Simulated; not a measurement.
# Ga4Ni2Y2, PBE: a self-consistent calculation at fixed positions

Program: an electronic-structure code (development build), plane waves with its own PAW datasets. The cell is disordered. It was generated, and needn't be a real material.

## Input

Lengths are in Å, energies in eV and positions fractional. Keys for the starting density, mixing and convergence are left out.

```yaml
crystal:
  lattice:
    - [4.942705, -0.1932, 0.088081]
    - [-0.732269, 5.654163, 0.630818]
    - [0.561694, -0.036651, 5.152746]
  atoms:
    - { symbol: Ga, position: [0.846522, 0.156192, 0.788515] }
    - { symbol: Ga, position: [0.531325, 0.660875, 0.725864] }
    - { symbol: Ga, position: [0.864386, 0.476939, 0.466444] }
    - { symbol: Ga, position: [0.220747, 0.943606, 0.711949] }
    - { symbol: Ni, position: [0.996873, 0.529639, 0.993459] }
    - { symbol: Ni, position: [0.366368, 0.77003, 0.325766] }
    - { symbol: "Y", position: [0.905355, 0.95329, 0.276336] }
    - { symbol: "Y", position: [0.444617, 0.335228, 0.173686] }
kpoints:
  mp_grid: { grid: [4, 3, 4], shift: [0.5, 0.0, 0.5] }
magnetization:
  spin_polarized: false
scf:
  occupations: { method: fermi_dirac }
  lower_state_search: "off"
hamiltonian:
  pseudopotentials: { kind: paw }
  xc: pbe
basis:
  ecutwfc: 420
```

## Result

- Free energy: -34509.8821 eV per cell, -4313.7353 eV per atom (its zero depends on the PAW datasets)
- Energy extrapolated to zero smearing: -34509.8090 eV per cell
- Valence electrons: 110
- k-points at the start of the run: 24
- Spin: not polarised

Electrons near each atom are the smooth valence density's integral over a sphere (radii in Å: Ga 1.40, Ni 1.38, Y 1.40). The spheres may overlap, only waves up to 11 Å⁻¹ are summed, and the values aren't ionic charges.

| Atom | Electrons |
|---|---|
| Ga 1 | 12.31 |
| Ga 2 | 12.23 |
| Ga 3 | 12.31 |
| Ga 4 | 12.19 |
| Ni 5 | 17.59 |
| Ni 6 | 17.70 |
| Y 7 | 9.10 |
| Y 8 | 8.99 |

Long-wave Fourier components of the smooth valence density, as its integral over the cell times exp(-iG·r), in electrons:

| h k l | d, Å | Re | Im |
|---|---|---|---|
| 0 1 0 | 5.623 | -10.6 | 17.1 |
| 0 0 1 | 5.110 | -1.45 | 1.52 |
| 1 0 0 | 4.830 | 9.26 | -1.09 |
| 1 -1 0 | 4.035 | -21.9 | 3.50 |
| 0 1 1 | 4.011 | -2.68 | -3.99 |
| 1 0 1 | 3.792 | 4.69 | 6.15 |
| 0 1 -1 | 3.588 | -14.3 | -15.4 |
| 1 1 0 | 3.380 | 13.0 | -23.7 |
| 1 0 -1 | 3.283 | 18.1 | -4.99 |
| 1 -1 1 | 3.229 | -3.67 | 4.38 |
| 1 -1 -1 | 3.107 | 0.08 | -2.86 |
| 1 1 1 | 3.065 | 1.80 | 24.5 |
| 0 2 0 | 2.812 | 9.21 | -2.31 |
| 1 -2 0 | 2.642 | 19.5 | 11.4 |

This state isn't known to be the ground state.
